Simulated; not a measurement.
# Lu4N4, r2SCANh: a self-consistent calculation at fixed positions

Program: an electronic-structure code (development build), plane waves with its own PAW datasets. The cell is strained, with displaced atoms. It was generated, and needn't be a real material. It carries a charge of +1 e.

## Input

Lengths are in Å, energies in eV and positions fractional. Keys for the starting density, mixing and convergence are left out.

```yaml
crystal:
  lattice:
    - [-2.322637, 0.005682, 2.308606]
    - [2.32118, -4.642481, 2.295784]
    - [2.297996, 4.630661, 2.295329]
  atoms:
    - { symbol: Lu, position: [0.000497, 0.011785, 0.995743] }
    - { symbol: Lu, position: [0.033132, 0.508808, 0.49719] }
    - { symbol: Lu, position: [0.509445, 0.00471, 0.503349] }
    - { symbol: Lu, position: [0.487057, 0.505671, 0.989232] }
    - { symbol: "N", position: [0.996588, 0.244105, 0.752022] }
    - { symbol: "N", position: [0.018577, 0.741554, 0.274838] }
    - { symbol: "N", position: [0.543056, 0.251159, 0.256843] }
    - { symbol: "N", position: [0.485359, 0.747451, 0.755186] }
kpoints:
  mp_grid: { grid: [4, 2, 2], shift: [0, 0, 0] }
magnetization:
  spin_polarized: false
scf:
  occupations: { method: fermi_dirac }
hamiltonian:
  pseudopotentials: { kind: paw }
  xc: r2scanh
total_charge: 1
basis:
  ecutwfc: 500
```

## Result

The hybrid ran on the mesh above. Its free energy and density were then corrected to a 6×4×4 mesh, by adding the change that an r2SCAN run showed between the two meshes.

- Free energy: -60539.1193 eV per cell, -7567.3899 eV per atom (its zero depends on the PAW datasets)
- Valence electrons: 119
- k-points at the start of the run: 12
- Spin: not polarised

Electrons near each atom are the smooth valence density's integral over a sphere (radii in Å: Lu 1.40, N 1.02). The spheres may overlap, only waves up to 11 Å⁻¹ are summed, and the values aren't ionic charges.

| Atom | Electrons |
|---|---|
| Lu 1 | 23.18 |
| Lu 2 | 23.30 |
| Lu 3 | 23.22 |
| Lu 4 | 23.17 |
| N 5 | 4.98 |
| N 6 | 4.95 |
| N 7 | 4.94 |
| N 8 | 4.98 |

Long-wave Fourier components of the smooth valence density, as the integral over the cell of the density times exp(-iG·r), in electrons:

| h k l | d, Å | Re | Im |
|---|---|---|---|
| 0 1 0 | 5.338 | -0.21 | -0.28 |
| 0 0 1 | 5.321 | -0.78 | 2.17 |
| 0 1 -1 | 4.636 | 0.05 | -2.08 |
| 1 0 0 | 3.275 | -0.16 | -3.90 |
| 0 1 1 | 3.256 | -0.01 | -1.24 |
| 1 -1 0 | 2.800 | -1.63 | 6.29 |
| 0 2 -1 | 2.796 | 0.19 | -2.30 |
| 1 0 -1 | 2.792 | -0.82 | 2.41 |
| 0 1 -2 | 2.789 | 1.18 | 2.62 |
| 1 0 1 | 2.785 | 0.72 | -0.29 |
| 1 1 0 | 2.783 | 2.27 | 5.11 |
| 1 -1 1 | 2.679 | 51.4 | 3.47 |
| 1 1 -1 | 2.671 | 50.9 | -7.79 |
| 0 2 0 | 2.669 | 51.1 | -6.86 |

This state isn't known to be the ground state.
